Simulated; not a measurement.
# MnSb2Sm4, PBE: a self-consistent calculation at fixed positions

Program: an electronic-structure code (development build), plane waves with its own PAW datasets. The cell is a known structure type with other elements put in, then strained and with its atoms displaced. It was generated, and needn't be a real material.

## Input

Lengths are in Å, energies in eV and positions fractional. Keys for the starting density, mixing and convergence are left out.

```yaml
crystal:
  lattice:
    - [1.979405, 3.672655, 0.068481]
    - [-2.035889, 3.705267, 0.046801]
    - [0.087049, -2.249871, 13.352053]
  atoms:
    - { symbol: Mn, position: [0.972059, 0.01554, 0.005524] }
    - { symbol: Sb, position: [0.406823, 0.450983, 0.281083] }
    - { symbol: Sb, position: [0.583769, 0.537154, 0.7272] }
    - { symbol: Sm, position: [0.115921, 0.15805, 0.393446] }
    - { symbol: Sm, position: [0.879938, 0.871054, 0.60195] }
    - { symbol: Sm, position: [0.299128, 0.284627, 0.884578] }
    - { symbol: Sm, position: [0.710979, 0.71948, 0.134766] }
kpoints:
  mp_grid: { grid: [5, 5, 2], shift: [0.5, 0.0, 0.0] }
magnetization:
  spin_polarized: false
scf:
  occupations: { method: fermi_dirac }
  lower_state_search: "off"
hamiltonian:
  pseudopotentials: { kind: paw }
  xc: pbe
basis:
  ecutwfc: 420
```

## Result

- Free energy: -49828.6816 eV per cell, -7118.3831 eV per atom (its zero depends on the PAW datasets)
- Energy extrapolated to zero smearing: -49827.1769 eV per cell
- Valence electrons: 109
- k-points at the start of the run: 26
- Spin: not polarised

Electrons near each atom are the smooth valence density's integral over a sphere (radii in Å: Mn 1.40, Sb 1.40, Sm 1.40). The spheres may overlap, only waves up to 11 Å⁻¹ are summed, and the values aren't ionic charges.

| Atom | Electrons |
|---|---|
| Mn 1 | 14.32 |
| Sb 2 | 13.45 |
| Sb 3 | 13.35 |
| Sm 4 | 13.86 |
| Sm 5 | 13.80 |
| Sm 6 | 13.73 |
| Sm 7 | 13.73 |

Long-wave Fourier components of the smooth valence density, as its integral over the cell times exp(-iG·r), in electrons:

| h k l | d, Å | Re | Im |
|---|---|---|---|
| 0 0 1 | 13.385 | 7.13 | -2.06 |
| 0 0 2 | 6.692 | -4.26 | 0.56 |
| 0 0 3 | 4.462 | 16.7 | 1.19 |
| 1 1 -1 | 3.661 | 1.61 | -1.68 |
| 1 1 0 | 3.647 | 6.05 | 2.78 |
| 0 1 0 | 3.538 | 0.08 | -2.94 |
| 1 0 0 | 3.497 | 3.25 | 1.86 |
| 0 1 -1 | 3.493 | 3.12 | -0.94 |
| 1 0 -1 | 3.436 | 3.78 | 2.61 |
| 1 1 -2 | 3.426 | -6.63 | 3.48 |
| 1 1 1 | 3.392 | -5.87 | 3.63 |
| 0 1 1 | 3.353 | 1.08 | -0.82 |
| 0 0 4 | 3.346 | -9.12 | 0.54 |
| 1 0 1 | 3.332 | -6.03 | 0.17 |

This state isn't known to be the ground state.
